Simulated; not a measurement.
# Cu2Cr2S4, LDA with spin-orbit coupling: a self-consistent calculation at fixed positions

Program: an electronic-structure code (development build), plane waves with its own PAW datasets. The cell is a known structure type with other elements put in, at an estimated volume. It was generated, and needn't be a real material.

## Input

Lengths are in Å, energies in eV and positions fractional. Keys for the starting density, mixing and convergence are left out.

```yaml
crystal:
  lattice:
    - [0.0, 5.32917824, 0.0]
    - [5.32917824, 0.0, 0.0]
    - [2.66458962, 2.66458962, -5.21767081]
  atoms:
    - { symbol: Cu, position: [0.0, 0.0, 0.0], spin: 1, spin_axis: [0.0, 1.0, 0.0] }
    - { symbol: Cu, position: [0.75, 0.25, 0.5], spin: 1, spin_axis: [0.0, 1.0, 0.0] }
    - { symbol: Cr, position: [0.5, 0.5, 0.0], spin: 3, spin_axis: [0.0, 1.0, 0.0] }
    - { symbol: Cr, position: [0.25, 0.75, 0.5], spin: 3, spin_axis: [0.0, 1.0, 0.0] }
    - { symbol: S, position: [0.375, 0.393, 0.75] }
    - { symbol: S, position: [0.607, 0.125, 0.25] }
    - { symbol: S, position: [0.875, 0.857, 0.75] }
    - { symbol: S, position: [0.143, 0.625, 0.25] }
kpoints:
  mp_grid: { grid: [4, 4, 4], shift: [0.0, 0.0, 0.0] }
magnetization:
  noncollinear: true
  spin_orbit: true
scf:
  occupations: { method: cold, width: 0.0332 }
hamiltonian:
  pseudopotentials: { kind: paw_fr }
  xc: lda
basis:
  ecutwfc: 420
```

## Result

- Free energy: -23238.9443 eV per cell, -2904.8680 eV per atom (its zero depends on the PAW datasets)
- Energy extrapolated to zero smearing: -23238.9442 eV per cell
- Valence electrons: 90
- k-points at the start of the run: 26
- Spin: spinor wavefunctions
- Total spin moment of the cell: about (0.0, 5.9, 0.0) μB

Electrons near each atom are the smooth valence density's integral over a sphere (radii in Å: Cu 1.40, Cr 1.40, S 1.32). The spheres may overlap, only waves up to 11 Å⁻¹ are summed, and the values aren't ionic charges. The spin moments are the program's own, under a smooth weight round each atom that overlaps its neighbours', so an atom can show some of a neighbour's spin and they needn't add up to the total.

| Atom | Electrons | Spin moment (x, y, z), μB |
|---|---|---|
| Cu 1 | 18.65 | 0.00, 0.02, 0.00 |
| Cu 2 | 18.65 | 0.00, 0.02, 0.00 |
| Cr 3 | 13.72 | -0.02, 2.47, 0.00 |
| Cr 4 | 13.72 | 0.02, 2.47, 0.00 |
| S 5 | 5.50 | 0.00, 0.07, 0.00 |
| S 6 | 5.50 | 0.00, 0.07, 0.00 |
| S 7 | 5.50 | 0.00, 0.07, 0.00 |
| S 8 | 5.50 | 0.00, 0.07, 0.00 |

Long-wave Fourier components of the smooth valence density, as the integral over the cell of the density times exp(-iG·r), in electrons:

| h k l | d, Å | Re | Im |
|---|---|---|---|
| 0 1 0 | 4.746 | 4.54 | -4.54 |
| 1 0 0 | 4.746 | 4.54 | 4.54 |
| 0 1 1 | 4.746 | 4.54 | 4.54 |
| 1 0 1 | 4.746 | 4.54 | -4.54 |
| 1 1 0 | 3.055 | 48.2 | 10.7 |
| 1 1 2 | 3.055 | 48.2 | -10.7 |
| 1 -1 1 | 3.055 | 48.2 | 10.7 |
| 1 -1 -1 | 3.055 | 48.2 | -10.7 |
| 0 1 2 | 2.913 | 5.60 | -5.60 |
| 0 1 -1 | 2.913 | 5.60 | 5.60 |
| 1 0 2 | 2.913 | 5.60 | 5.60 |
| 1 0 -1 | 2.913 | 5.60 | -5.60 |
| 0 2 1 | 2.665 | 36.6 | 0.00 |
| 2 0 1 | 2.665 | 36.6 | 0.00 |

This state isn't known to be the ground state.
